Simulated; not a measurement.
# Tb2Cl2O4H4, PBE: a self-consistent calculation at fixed positions

Program: an electronic-structure code (development build), plane waves with its own PAW datasets. The cell is strained, with displaced atoms. It was generated, and needn't be a real material.

## Input

Lengths are in Å, energies in eV and positions fractional. Keys for the starting density, mixing and convergence are left out.

```yaml
crystal:
  lattice:
    - [6.081696, -0.029384, 0.028682]
    - [-0.017715, 3.637839, 0.000578]
    - [-2.252489, 0.011997, 6.283614]
  atoms:
    - { symbol: Tb, position: [0.322047, 0.235805, 0.132269] }
    - { symbol: Tb, position: [0.711938, 0.770346, 0.882661] }
    - { symbol: Cl, position: [0.255867, 0.728794, 0.438483] }
    - { symbol: Cl, position: [0.760771, 0.248904, 0.563227] }
    - { symbol: O, position: [0.079642, 0.737899, 0.905394] }
    - { symbol: O, position: [0.904689, 0.260507, 0.085524] }
    - { symbol: H, position: [0.131153, 0.736686, 0.783612] }
    - { symbol: H, position: [0.87899, 0.243783, 0.23283] }
    - { symbol: O, position: [0.578352, 0.762005, 0.175773] }
    - { symbol: O, position: [0.435435, 0.262351, 0.839601] }
    - { symbol: H, position: [0.685656, 0.751289, 0.314432] }
    - { symbol: H, position: [0.298979, 0.264216, 0.70086] }
kpoints:
  mp_grid: { grid: [3, 5, 3], shift: [0.0, 0.0, 0.0] }
magnetization:
  spin_polarized: false
scf:
  occupations: { method: fermi_dirac }
  lower_state_search: "off"
hamiltonian:
  pseudopotentials: { kind: paw }
  xc: pbe
basis:
  ecutwfc: 420
```

## Result

- Free energy: -24381.9184 eV per cell, -2031.8265 eV per atom (its zero depends on the PAW datasets)
- Energy extrapolated to zero smearing: -24381.1303 eV per cell
- Valence electrons: 80
- k-points at the start of the run: 23
- Spin: not polarised

Electrons near each atom are the smooth valence density's integral over a sphere (radii in Å: Tb 1.40, Cl 1.28, O 0.95, H 0.66). The spheres may overlap, only waves up to 11 Å⁻¹ are summed, and the values aren't ionic charges.

| Atom | Electrons |
|---|---|
| Tb 1 | 16.81 |
| Tb 2 | 16.87 |
| Cl 3 | 6.25 |
| Cl 4 | 6.25 |
| O 5 | 5.87 |
| O 6 | 5.80 |
| H 7 | 1.06 |
| H 8 | 0.87 |
| O 9 | 5.92 |
| O 10 | 5.83 |
| H 11 | 1.13 |
| H 12 | 0.93 |

Long-wave Fourier components of the smooth valence density, as its integral over the cell times exp(-iG·r), in electrons:

| h k l | d, Å | Re | Im |
|---|---|---|---|
| 0 0 1 | 6.294 | 27.0 | -1.02 |
| 1 0 0 | 5.734 | -10.6 | 1.99 |
| 1 0 -1 | 5.185 | 11.1 | -1.05 |
| 1 0 1 | 3.674 | -15.7 | 4.64 |
| 0 1 0 | 3.638 | 1.50 | -0.08 |
| 1 0 -2 | 3.253 | 17.3 | 0.03 |
| 0 1 1 | 3.150 | -9.17 | -0.08 |
| 0 1 -1 | 3.149 | 12.6 | 0.58 |
| 0 0 2 | 3.147 | 2.82 | 0.81 |
| 1 -1 0 | 3.084 | 12.8 | -0.89 |
| 1 1 0 | 3.059 | -15.4 | 3.75 |
| 2 0 -1 | 3.015 | -8.25 | 2.87 |
| 1 -1 -1 | 2.990 | 13.2 | -2.22 |
| 1 1 -1 | 2.966 | -11.7 | 1.31 |

This state isn't known to be the ground state.
